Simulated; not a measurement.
# In2Lu6N2Mo2Zn2O8, a composed functional: a self-consistent calculation at fixed positions

Program: an electronic-structure code (development build), plane waves with its own PAW datasets. The cell is a stack of two films. It was generated, and needn't be a real material.

## Input

Lengths are in Å, energies in eV and positions fractional. Keys for the starting density, mixing and convergence are left out.

```yaml
crystal:
  lattice:
    - [4.799898, 0.06033, 0.120637]
    - [-0.075221, -4.638857, -0.057868]
    - [0.40413, 0.188722, 15.681141]
  atoms:
    - { symbol: In, position: [0.926167, 0.416505, 0.225982] }
    - { symbol: In, position: [0.904914, 0.449203, 0.518926] }
    - { symbol: Lu, position: [0.328849, 0.423643, 0.075203] }
    - { symbol: Lu, position: [0.359258, 0.385706, 0.356822] }
    - { symbol: Lu, position: [0.833961, 0.934145, 0.071828] }
    - { symbol: Lu, position: [0.834662, 0.94473, 0.364212] }
    - { symbol: Lu, position: [0.333617, 0.885643, 0.215948] }
    - { symbol: Lu, position: [0.335175, 0.94545, 0.48527] }
    - { symbol: "N", position: [0.337618, 0.900253, 0.089217] }
    - { symbol: "N", position: [0.380911, 0.943213, 0.356745] }
    - { symbol: Mo, position: [0.113618, 0.328991, 0.717046], spin: 2.0 }
    - { symbol: Mo, position: [0.136145, 0.859722, 0.865031], spin: 2.0 }
    - { symbol: Zn, position: [0.598862, 0.866873, 0.68681] }
    - { symbol: Zn, position: [0.586099, 0.34962, 0.918838] }
    - { symbol: O, position: [0.472131, 0.456483, 0.657642] }
    - { symbol: O, position: [0.8982, 0.162789, 0.650394] }
    - { symbol: O, position: [0.88786, 0.671798, 0.927147] }
    - { symbol: O, position: [0.389914, 0.977608, 0.928786] }
    - { symbol: O, position: [0.873127, 0.616072, 0.763765] }
    - { symbol: O, position: [0.351699, 0.06118, 0.754342] }
    - { symbol: O, position: [0.320171, 0.499658, 0.831413] }
    - { symbol: O, position: [0.875105, 0.123933, 0.835465] }
kpoints:
  mp_grid: { grid: [4, 4, 2], shift: [0.0, 0.0, 0.0] }
magnetization:
  spin_polarized: true
scf:
  occupations: { method: fermi_dirac }
hamiltonian:
  pseudopotentials: { kind: paw }
  xc: { exchange: r2scan, correlation: pbesol }
basis:
  ecutwfc: 500
```

## Result

- Free energy: -121721.0198 eV per cell, -5532.7736 eV per atom (its zero depends on the PAW datasets)
- Energy extrapolated to zero smearing: -121720.9092 eV per cell
- Valence electrons: 286
- k-points at the start of the run: 20
- Spin: collinear

Electrons near each atom are the smooth valence density's integral over a sphere (radii in Å: In 1.40, Lu 1.40, N 1.02, Mo 1.40, Zn 1.40, O 0.95). The spheres may overlap, only waves up to 11 Å⁻¹ are summed, and the values aren't ionic charges. The spin moments are the program's own, from other spheres that don't overlap.

| Atom | Electrons | Spin moment, μB |
|---|---|---|
| In 1 | 11.71 | 0.00 |
| In 2 | 11.42 | 0.01 |
| Lu 3 | 22.99 | 0.00 |
| Lu 4 | 23.20 | 0.00 |
| Lu 5 | 22.80 | 0.00 |
| Lu 6 | 23.05 | 0.00 |
| Lu 7 | 23.36 | 0.00 |
| Lu 8 | 23.16 | 0.00 |
| N 9 | 5.05 | 0.00 |
| N 10 | 5.19 | 0.00 |
| Mo 11 | 13.94 | 0.12 |
| Mo 12 | 14.28 | 0.01 |
| Zn 13 | 11.70 | 0.00 |
| Zn 14 | 11.56 | 0.00 |
| O 15 | 5.64 | 0.01 |
| O 16 | 5.92 | -0.01 |
| O 17 | 5.85 | 0.00 |
| O 18 | 5.90 | 0.00 |
| O 19 | 5.72 | 0.02 |
| O 20 | 5.91 | 0.00 |
| O 21 | 5.75 | 0.00 |
| O 22 | 5.76 | 0.00 |

Long-wave Fourier components of the smooth valence density, as its integral over the cell times exp(-iG·r), in electrons:

| h k l | d, Å | Re | Im |
|---|---|---|---|
| 0 0 1 | 15.663 | 6.24 | -26.1 |
| 0 0 2 | 7.831 | -6.84 | 16.0 |
| 0 0 3 | 5.221 | 7.92 | -39.0 |
| 1 0 0 | 4.794 | -12.3 | -33.9 |
| 1 0 1 | 4.650 | -12.1 | 13.8 |
| 0 1 0 | 4.637 | 30.9 | 3.97 |
| 1 0 -1 | 4.521 | 18.3 | -8.10 |
| 0 1 -1 | 4.475 | -19.3 | 21.0 |
| 0 1 1 | 4.418 | 0.39 | -8.78 |
| 1 0 2 | 4.183 | -4.27 | 5.64 |
| 0 1 -2 | 4.032 | 3.06 | -5.80 |
| 1 0 -2 | 4.000 | -8.26 | 7.70 |
| 0 1 2 | 3.949 | 6.92 | 9.07 |
| 0 0 4 | 3.916 | -18.7 | -5.32 |

This state isn't known to be the ground state.
